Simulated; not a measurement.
# Be2Li2P2, Hartree-Fock: a self-consistent calculation at fixed positions

Program: an electronic-structure code (development build), plane waves with its own PAW datasets. The cell is strained, with displaced atoms. It was generated, and needn't be a real material.

## Input

Lengths are in Å, energies in eV and positions fractional. Keys for the starting density, mixing and convergence are left out.

```yaml
crystal:
  lattice:
    - [3.444216, -0.010305, 0.051469]
    - [-0.010305, 3.758643, 0.002458]
    - [0.085834, 0.0041, 6.230075]
  atoms:
    - { symbol: Be, position: [0.00016, 0.970986, 0.025869] }
    - { symbol: Be, position: [0.520334, 0.53289, 0.00993] }
    - { symbol: Li, position: [0.492123, 0.031524, 0.663805] }
    - { symbol: Li, position: [0.037419, 0.489229, 0.307678] }
    - { symbol: P, position: [0.4908, 0.097406, 0.246348] }
    - { symbol: P, position: [0.984943, 0.528699, 0.792854] }
kpoints:
  mp_grid: { grid: [4, 3, 2], shift: [0, 0, 0] }
magnetization:
  spin_polarized: false
scf:
  occupations: { method: fermi_dirac, width: 0.1333 }
hamiltonian:
  pseudopotentials: { kind: paw }
  xc: hf
basis:
  ecutwfc: 420
```

## Result

The hybrid ran on the mesh above. Its free energy and density were then corrected to a 5×5×3 mesh, by adding the change that a PBE run showed between the two meshes.

- Free energy: -2073.8832 eV per cell, -345.6472 eV per atom (its zero depends on the PAW datasets)
- Valence electrons: 20
- k-points at the start of the run: 14
- Spin: not polarised

Electrons near each atom are the smooth valence density's integral over a sphere (radii in Å: Be 1.31, Li 1.40, P 1.39). The spheres may overlap, only waves up to 11 Å⁻¹ are summed, and the values aren't ionic charges.

| Atom | Electrons |
|---|---|
| Be 1 | 2.06 |
| Be 2 | 2.21 |
| Li 3 | 2.69 |
| Li 4 | 3.03 |
| P 5 | 4.84 |
| P 6 | 4.81 |

Long-wave Fourier components of the smooth valence density, as the integral over the cell of the density times exp(-iG·r), in electrons:

| h k l | d, Å | Re | Im |
|---|---|---|---|
| 0 0 1 | 6.228 | 1.88 | -0.68 |
| 0 1 0 | 3.759 | -0.50 | -1.33 |
| 1 0 0 | 3.443 | -0.07 | -0.39 |
| 0 1 1 | 3.220 | -2.38 | -0.01 |
| 0 1 -1 | 3.216 | 0.58 | 1.08 |
| 0 0 2 | 3.114 | -4.94 | 0.27 |
| 1 0 1 | 3.051 | 0.15 | 0.83 |
| 1 0 -1 | 2.977 | 1.38 | 0.01 |
| 1 -1 0 | 2.546 | -4.63 | -1.07 |
| 1 1 0 | 2.532 | -4.86 | 1.23 |
| 0 1 2 | 2.400 | 0.07 | -2.40 |
| 0 1 -2 | 2.396 | 0.80 | 3.93 |
| 1 -1 1 | 2.374 | 2.04 | -0.19 |
| 1 1 1 | 2.364 | 2.00 | -0.25 |

This state isn't known to be the ground state.
